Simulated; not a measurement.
# Fe2C2O6, r2SCAN: a self-consistent calculation at fixed positions

Program: an electronic-structure code (development build), plane waves with its own PAW datasets. The cell matches entry 9016082 of the Crystallography Open Database, at 0.998 times its volume per atom.

## Input

Lengths are in Å, energies in eV and positions fractional. Keys for the starting density, mixing and convergence are left out.

```yaml
crystal:
  lattice:
    - [2.32311074, 1.34124923, 5.03590457]
    - [-2.32311074, 1.34124923, 5.03590457]
    - [0.0, -2.68249847, 5.03590457]
  atoms:
    - { symbol: Fe, position: [0.0, 0.0, 0.0] }
    - { symbol: Fe, position: [0.5, 0.5, 0.5] }
    - { symbol: C, position: [0.25, 0.25, 0.25] }
    - { symbol: C, position: [0.75, 0.75, 0.75] }
    - { symbol: O, position: [0.525, 0.975, 0.25] }
    - { symbol: O, position: [0.25, 0.525, 0.975] }
    - { symbol: O, position: [0.975, 0.25, 0.525] }
    - { symbol: O, position: [0.475, 0.025, 0.75] }
    - { symbol: O, position: [0.75, 0.475, 0.025] }
    - { symbol: O, position: [0.025, 0.75, 0.475] }
kpoints:
  mp_grid: { grid: [5, 5, 5], shift: [0.0, 0.0, 0.0] }
magnetization:
  spin_polarized: false
scf:
  occupations: { method: fermi_dirac }
  lower_state_search: "off"
hamiltonian:
  pseudopotentials: { kind: paw }
  xc: r2scan
basis:
  ecutwfc: 500
```

## Result

- Free energy: -12882.5021 eV per cell, -1288.2502 eV per atom (its zero depends on the PAW datasets)
- Energy extrapolated to zero smearing: -12882.5018 eV per cell
- Valence electrons: 76
- k-points at the start of the run: 19
- Spin: not polarised

Electrons near each atom are the smooth valence density's integral over a sphere (radii in Å: Fe 1.40, C 1.06, O 0.95). The spheres may overlap, only waves up to 11 Å⁻¹ are summed, and the values aren't ionic charges.

| Atom | Electrons |
|---|---|
| Fe 1 | 15.51 |
| Fe 2 | 15.51 |
| C 3 | 6.04 |
| C 4 | 6.04 |
| O 5 | 6.00 |
| O 6 | 6.00 |
| O 7 | 6.00 |
| O 8 | 6.00 |
| O 9 | 6.00 |
| O 10 | 6.00 |

Long-wave Fourier components of the smooth valence density, as its integral over the cell times exp(-iG·r), in electrons:

| h k l | d, Å | Re | Im |
|---|---|---|---|
| 0 1 1 | 3.551 | 13.3 | 0.00 |
| 1 1 0 | 3.551 | 13.3 | 0.00 |
| 1 0 1 | 3.551 | 13.3 | 0.00 |
| 1 2 1 | 2.754 | 31.0 | 0.00 |
| 1 1 2 | 2.754 | 31.0 | 0.00 |
| 2 1 1 | 2.754 | 31.0 | 0.00 |
| 2 2 2 | 2.518 | -6.25 | 0.00 |
| 0 1 -1 | 2.323 | 12.8 | 0.00 |
| 1 0 -1 | 2.323 | 12.8 | 0.00 |
| 1 -1 0 | 2.323 | 12.8 | 0.00 |
| 0 2 1 | 2.110 | 14.8 | 0.00 |
| 1 2 0 | 2.110 | -14.8 | 0.00 |
| 2 0 1 | 2.110 | -14.8 | 0.00 |
| 2 1 0 | 2.110 | 14.8 | 0.00 |

This state isn't known to be the ground state.
